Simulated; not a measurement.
# N6La3Ge2, r2SCAN: a self-consistent calculation at fixed positions

Program: an electronic-structure code (development build), plane waves with its own PAW datasets. The cell is a known structure type with other elements put in, then strained and with its atoms displaced. It was generated, and needn't be a real material.

## Input

Lengths are in Å, energies in eV and positions fractional. Keys for the starting density, mixing and convergence are left out.

```yaml
crystal:
  lattice:
    - [0.137925, 3.919316, 0.085469]
    - [4.169319, 0.137925, -0.029247]
    - [2.229324, 1.807398, -10.548813]
  atoms:
    - { symbol: "N", position: [0.925377, 0.445571, 0.167142] }
    - { symbol: "N", position: [0.45254, 0.892982, 0.164767] }
    - { symbol: "N", position: [0.057133, 0.551626, 0.819743] }
    - { symbol: "N", position: [0.621884, 0.082681, 0.823412] }
    - { symbol: La, position: [0.053681, 0.011995, 0.996048] }
    - { symbol: Ge, position: [0.393716, 0.412081, 0.219096] }
    - { symbol: Ge, position: [0.554404, 0.659281, 0.798956] }
    - { symbol: "N", position: [0.315184, 0.314405, 0.37157] }
    - { symbol: "N", position: [0.688341, 0.649996, 0.610081] }
    - { symbol: La, position: [0.869917, 0.797346, 0.365158] }
    - { symbol: La, position: [0.142036, 0.205844, 0.655129] }
kpoints:
  mp_grid: { grid: [5, 5, 2], shift: [0.0, 0.0, 0.5] }
magnetization:
  spin_polarized: false
scf:
  occupations: { method: fermi_dirac }
  lower_state_search: "off"
hamiltonian:
  pseudopotentials: { kind: paw }
  xc: r2scan
basis:
  ecutwfc: 500
```

## Result

- Free energy: -29714.8660 eV per cell, -2701.3515 eV per atom (its zero depends on the PAW datasets)
- Energy extrapolated to zero smearing: -29714.8241 eV per cell
- Valence electrons: 91
- k-points at the start of the run: 25
- Spin: not polarised

Electrons near each atom are the smooth valence density's integral over a sphere (radii in Å: N 1.02, La 1.40, Ge 1.40). The spheres may overlap, only waves up to 11 Å⁻¹ are summed, and the values aren't ionic charges.

| Atom | Electrons |
|---|---|
| N 1 | 4.77 |
| N 2 | 4.76 |
| N 3 | 4.85 |
| N 4 | 4.88 |
| La 5 | 8.18 |
| Ge 6 | 14.30 |
| Ge 7 | 13.58 |
| N 8 | 5.09 |
| N 9 | 4.72 |
| La 10 | 8.11 |
| La 11 | 8.20 |

Long-wave Fourier components of the smooth valence density, as its integral over the cell times exp(-iG·r), in electrons:

| h k l | d, Å | Re | Im |
|---|---|---|---|
| 0 0 1 | 10.569 | 6.43 | 0.60 |
| 0 0 2 | 5.284 | -26.6 | 2.47 |
| 0 1 1 | 4.096 | -5.50 | 4.69 |
| 0 1 0 | 4.071 | -10.9 | 2.94 |
| 1 0 0 | 3.875 | -8.27 | -3.22 |
| 1 0 1 | 3.815 | -10.3 | -1.61 |
| 0 1 2 | 3.609 | 9.51 | 1.05 |
| 0 1 -1 | 3.558 | 11.6 | -2.34 |
| 0 0 3 | 3.523 | -10.2 | 0.03 |
| 1 0 -1 | 3.484 | 7.75 | -1.45 |
| 1 0 2 | 3.357 | 12.6 | 1.05 |
| 0 1 3 | 2.990 | 20.6 | -10.6 |
| 1 1 1 | 2.953 | 23.6 | -3.39 |
| 0 1 -2 | 2.942 | 21.4 | -2.06 |

This state isn't known to be the ground state.
